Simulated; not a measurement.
# Cl2Ag2, HSE06 with spin-orbit coupling: a self-consistent calculation at fixed positions

Program: an electronic-structure code (development build), plane waves with its own PAW datasets. The cell is a known structure type with other elements put in, at an estimated volume. It was generated, and needn't be a real material.

## Input

Lengths are in Å, energies in eV and positions fractional. Keys for the starting density, mixing and convergence are left out.

```yaml
crystal:
  lattice:
    - [4.173793, 0.0, 0.0]
    - [0.0, 4.173793, 0.0]
    - [0.0, 0.0, 5.467851]
  atoms:
    - { symbol: Cl, position: [0.5, 0.0, 0.3] }
    - { symbol: Cl, position: [0.0, 0.5, 0.7] }
    - { symbol: Ag, position: [0.0, 0.0, 0.0] }
    - { symbol: Ag, position: [0.5, 0.5, 0.0] }
kpoints:
  mp_grid: { grid: [3, 3, 2], shift: [0, 0, 0] }
magnetization:
  noncollinear: true
  spin_orbit: true
scf:
  occupations: { method: methfessel_paxton, width: 0.0294 }
hamiltonian:
  pseudopotentials: { kind: paw_fr }
  xc: hse06
basis:
  ecutwfc: 420
```

## Result

The hybrid ran on the mesh above. Its free energy and density were then corrected to a 4×4×4 mesh, by adding the change that a PBE run showed between the two meshes.

- Free energy: -17347.7089 eV per cell, -4336.9272 eV per atom (its zero depends on the PAW datasets)
- Valence electrons: 52
- k-points at the start of the run: 6
- Spin: spinor wavefunctions, with every site's spin moment under 0.01 μB

Electrons near each atom are the smooth valence density's integral over a sphere (radii in Å: Cl 1.28, Ag 1.40). The spheres may overlap, only waves up to 11 Å⁻¹ are summed, and the values aren't ionic charges.

| Atom | Electrons |
|---|---|
| Cl 1 | 6.20 |
| Cl 2 | 6.20 |
| Ag 3 | 17.97 |
| Ag 4 | 17.97 |

Long-wave Fourier components of the smooth valence density, as its integral over the cell times exp(-iG·r), in electrons:

| h k l | d, Å | Re | Im |
|---|---|---|---|
| 0 0 1 | 5.468 | 29.5 | 0.00 |
| 0 1 1 | 3.318 | 0.00 | -7.62 |
| 0 1 -1 | 3.318 | 0.00 | 7.62 |
| 1 0 1 | 3.318 | 0.00 | 7.62 |
| 1 0 -1 | 3.318 | 0.00 | -7.62 |
| 1 1 0 | 2.951 | 18.2 | 0.00 |
| 1 -1 0 | 2.951 | 18.2 | 0.00 |
| 0 0 2 | 2.734 | 18.8 | 0.00 |
| 1 1 1 | 2.597 | 24.3 | 0.00 |
| 1 1 -1 | 2.597 | 24.3 | 0.00 |
| 1 -1 1 | 2.597 | 24.3 | 0.00 |
| 1 -1 -1 | 2.597 | 24.3 | 0.00 |
| 0 1 2 | 2.287 | 0.00 | 2.34 |
| 0 1 -2 | 2.287 | 0.00 | -2.34 |

This state isn't known to be the ground state.
